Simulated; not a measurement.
# SnCoSe4Cu2, LDA +U: a self-consistent calculation at fixed positions

Program: an electronic-structure code (development build), plane waves with its own PAW datasets. The cell is a known structure type with other elements put in, then strained and with its atoms displaced. It was generated, and needn't be a real material.

## Input

Lengths are in Å, energies in eV and positions fractional. Keys for the starting density, mixing and convergence are left out.

```yaml
crystal:
  lattice:
    - [-0.038503, 5.685824, -0.004167]
    - [5.690262, -0.038503, -0.015626]
    - [2.841503, 2.827826, -5.824394]
  atoms:
    - { symbol: Sn, position: [0.512994, 0.498708, 0.000385] }
    - { symbol: Co, position: [0.989198, 0.953324, 0.055443], spin: 3.0 }
    - { symbol: Se, position: [0.311069, 0.377123, 0.806487] }
    - { symbol: Se, position: [0.585859, 0.069263, 0.311732] }
    - { symbol: Se, position: [0.874165, 0.847009, 0.761069] }
    - { symbol: Se, position: [0.161475, 0.637501, 0.23473] }
    - { symbol: Cu, position: [0.752443, 0.196662, 0.538653], spin: -1.0 }
    - { symbol: Cu, position: [0.302582, 0.704426, 0.478898], spin: 1.0 }
kpoints:
  mp_grid: { grid: [4, 4, 3], shift: [0.0, 0.5, 0.5] }
magnetization:
  spin_polarized: true
scf:
  occupations: { method: fermi_dirac }
hamiltonian:
  pseudopotentials: { kind: paw }
  xc: lda
  hubbard:
    projectors: all-electron-ortho-atomic
    sites:
      - { species: Co, l: d, u_eff: 4.33 }
      - { species: Cu, l: d, u_eff: 2.56 }
    double_counting: amf
basis:
  ecutwfc: 420
```

## Result

- Free energy: -45587.1157 eV per cell, -5698.3895 eV per atom (its zero depends on the PAW datasets)
- Energy extrapolated to zero smearing: -45587.0765 eV per cell
- Valence electrons: 133
- k-points at the start of the run: 24
- Spin: collinear
- Total spin moment of the cell: about 0.8 μB

Electrons near each atom are the smooth valence density's integral over a sphere (radii in Å: Sn 1.40, Co 1.39, Se 1.40, Cu 1.40). The spheres may overlap, only waves up to 11 Å⁻¹ are summed, and the values aren't ionic charges. The spin moments are the program's own, from other spheres that don't overlap.

| Atom | Electrons | Spin moment, μB |
|---|---|---|
| Sn 1 | 12.54 | 0.00 |
| Co 2 | 16.28 | 0.48 |
| Se 3 | 15.16 | 0.03 |
| Se 4 | 15.17 | 0.02 |
| Se 5 | 15.18 | 0.00 |
| Se 6 | 15.29 | 0.03 |
| Cu 7 | 18.33 | 0.03 |
| Cu 8 | 18.80 | 0.03 |

Long-wave Fourier components of the smooth valence density, as its integral over the cell times exp(-iG·r), in electrons:

| h k l | d, Å | Re | Im |
|---|---|---|---|
| 0 0 1 | 5.814 | -6.27 | -3.18 |
| 0 1 1 | 5.122 | 3.54 | -2.88 |
| 1 0 1 | 5.111 | 3.48 | -2.03 |
| 1 0 0 | 5.105 | -1.45 | -4.76 |
| 0 1 0 | 5.100 | 5.63 | 10.9 |
| 1 -1 0 | 4.049 | -5.92 | 17.1 |
| 1 1 1 | 3.995 | -8.89 | -5.14 |
| 1 -1 -1 | 3.327 | 55.2 | -53.3 |
| 1 -1 1 | 3.318 | 53.9 | 21.1 |
| 1 1 2 | 3.300 | 44.2 | -49.4 |
| 1 1 0 | 3.285 | 40.9 | 50.5 |
| 0 1 2 | 3.212 | 1.73 | -11.2 |
| 1 0 2 | 3.205 | 4.37 | -13.0 |
| 1 0 -1 | 3.200 | 19.1 | -8.50 |

This state isn't known to be the ground state.
